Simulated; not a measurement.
# Cs2F6Ga, r2SCAN: a self-consistent calculation at fixed positions

Program: an electronic-structure code (development build), plane waves with its own PAW datasets. The cell is a crystal's, with a point defect. It was generated, and needn't be a real material.

## Input

Lengths are in Å, energies in eV and positions fractional. Keys for the starting density, mixing and convergence are left out.

```yaml
crystal:
  lattice:
    - [3.076799, 5.330627, -0.003348]
    - [-3.078761, 5.33176, -0.005098]
    - [0.001424, -0.003968, 5.012834]
  atoms:
    - { symbol: Cs, position: [0.383851, 0.316137, 0.280729] }
    - { symbol: Cs, position: [0.649665, 0.668087, 0.735768] }
    - { symbol: F, position: [0.141796, 0.130043, 0.741363] }
    - { symbol: F, position: [0.700779, 0.114, 0.785944] }
    - { symbol: F, position: [0.115995, 0.717537, 0.764403] }
    - { symbol: F, position: [0.285325, 0.868528, 0.219121] }
    - { symbol: F, position: [0.867817, 0.862462, 0.194054] }
    - { symbol: F, position: [0.863837, 0.279998, 0.2443] }
    - { symbol: Ga, position: [0.017218, 0.980145, 0.008139] }
kpoints:
  mp_grid: { grid: [4, 4, 4], shift: [0.0, 0.0, 0.5] }
magnetization:
  spin_polarized: false
scf:
  occupations: { method: fermi_dirac }
  lower_state_search: "off"
hamiltonian:
  pseudopotentials: { kind: paw }
  xc: r2scan
total_charge: 1
basis:
  ecutwfc: 500
```

## Result

- Free energy: -20027.1230 eV per cell, -2225.2359 eV per atom (its zero depends on the PAW datasets)
- Energy extrapolated to zero smearing: -20026.8768 eV per cell
- Valence electrons: 72
- k-points at the start of the run: 32
- Spin: not polarised

Electrons near each atom are the smooth valence density's integral over a sphere (radii in Å: Cs 1.40, F 0.96, Ga 1.40). The spheres may overlap, only waves up to 11 Å⁻¹ are summed, and the values aren't ionic charges.

| Atom | Electrons |
|---|---|
| Cs 1 | 6.64 |
| Cs 2 | 6.64 |
| F 3 | 6.56 |
| F 4 | 6.56 |
| F 5 | 6.61 |
| F 6 | 6.68 |
| F 7 | 6.72 |
| F 8 | 6.57 |
| Ga 9 | 13.65 |

Long-wave Fourier components of the smooth valence density, as its integral over the cell times exp(-iG·r), in electrons:

| h k l | d, Å | Re | Im |
|---|---|---|---|
| 0 1 0 | 5.332 | 21.0 | 1.84 |
| 1 1 0 | 5.331 | 18.5 | 1.58 |
| 1 0 0 | 5.330 | 17.1 | -0.17 |
| 0 0 1 | 5.013 | 14.5 | -0.19 |
| 1 1 -1 | 3.655 | 12.2 | 5.48 |
| 0 1 -1 | 3.655 | 15.1 | 3.87 |
| 1 0 -1 | 3.652 | 11.7 | 0.80 |
| 1 0 1 | 3.651 | 11.3 | 1.00 |
| 0 1 1 | 3.650 | 10.6 | 3.54 |
| 1 1 1 | 3.649 | 10.6 | -0.14 |
| 1 2 0 | 3.078 | 6.42 | 1.93 |
| 1 -1 0 | 3.078 | 7.07 | -4.05 |
| 2 1 0 | 3.077 | 5.68 | -1.47 |
| 0 2 0 | 2.666 | -4.70 | 1.73 |

This state isn't known to be the ground state.
